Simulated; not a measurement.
# SnAg2S4Ba, a composed functional: a self-consistent calculation at fixed positions

Program: an electronic-structure code (development build), plane waves with its own PAW datasets. The cell is a known structure type with other elements put in, then strained and with its atoms displaced. It was generated, and needn't be a real material.

## Input

Lengths are in Å, energies in eV and positions fractional. Keys for the starting density, mixing and convergence are left out.

```yaml
crystal:
  lattice:
    - [-3.38022, 3.60749, 4.217398]
    - [3.357836, -3.501275, 4.107871]
    - [3.216455, 3.337509, -4.126935]
  atoms:
    - { symbol: Sn, position: [0.494795, 0.514347, 0.973613] }
    - { symbol: Ag, position: [0.711734, 0.210467, 0.464396] }
    - { symbol: Ag, position: [0.242691, 0.772671, 0.503674] }
    - { symbol: S, position: [0.544489, 0.553173, 0.379789] }
    - { symbol: S, position: [0.446028, 0.845108, 0.968835] }
    - { symbol: S, position: [0.125793, 0.162582, 0.629267] }
    - { symbol: S, position: [0.82481, 0.437602, 0.940291] }
    - { symbol: Ba, position: [0.990731, 0.011593, 0.998885] }
kpoints:
  mp_grid: { grid: [4, 4, 4], shift: [0.0, 0.5, 0.5] }
magnetization:
  spin_polarized: false
scf:
  occupations: { method: fermi_dirac }
  lower_state_search: "off"
hamiltonian:
  pseudopotentials: { kind: paw }
  xc: { exchange: slater, correlation: lda }
basis:
  ecutwfc: 420
```

## Result

- Free energy: -30058.6930 eV per cell, -3757.3366 eV per atom (its zero depends on the PAW datasets)
- Energy extrapolated to zero smearing: -30058.6927 eV per cell
- Valence electrons: 86
- k-points at the start of the run: 32
- Spin: not polarised

Electrons near each atom are the smooth valence density's integral over a sphere (radii in Å: Sn 1.40, Ag 1.40, S 1.32, Ba 1.40). The spheres may overlap, only waves up to 11 Å⁻¹ are summed, and the values aren't ionic charges.

| Atom | Electrons |
|---|---|
| Sn 1 | 12.83 |
| Ag 2 | 18.19 |
| Ag 3 | 18.02 |
| S 4 | 5.37 |
| S 5 | 5.59 |
| S 6 | 5.45 |
| S 7 | 5.43 |
| Ba 8 | 7.33 |

Long-wave Fourier components of the smooth valence density, as the integral over the cell of the density times exp(-iG·r), in electrons:

| h k l | d, Å | Re | Im |
|---|---|---|---|
| 1 0 0 | 5.397 | -11.3 | 0.16 |
| 0 1 -1 | 5.263 | -10.4 | 2.39 |
| 1 0 -1 | 5.168 | -8.72 | 0.09 |
| 0 1 0 | 5.145 | -1.90 | 0.50 |
| 1 -1 0 | 4.889 | -12.9 | 0.28 |
| 0 0 1 | 4.659 | -12.5 | 1.25 |
| 1 1 -1 | 4.162 | -20.8 | -5.03 |
| 1 -1 1 | 3.469 | 30.7 | 6.35 |
| 1 -1 -1 | 3.284 | 30.1 | 0.46 |
| 2 0 -1 | 3.203 | 37.1 | 13.6 |
| 0 2 -1 | 3.136 | 37.3 | 6.19 |
| 1 1 0 | 3.125 | 37.1 | -5.62 |
| 1 1 -2 | 3.082 | 34.5 | -10.3 |
| 2 -1 0 | 2.955 | -1.86 | -4.77 |

This state isn't known to be the ground state.
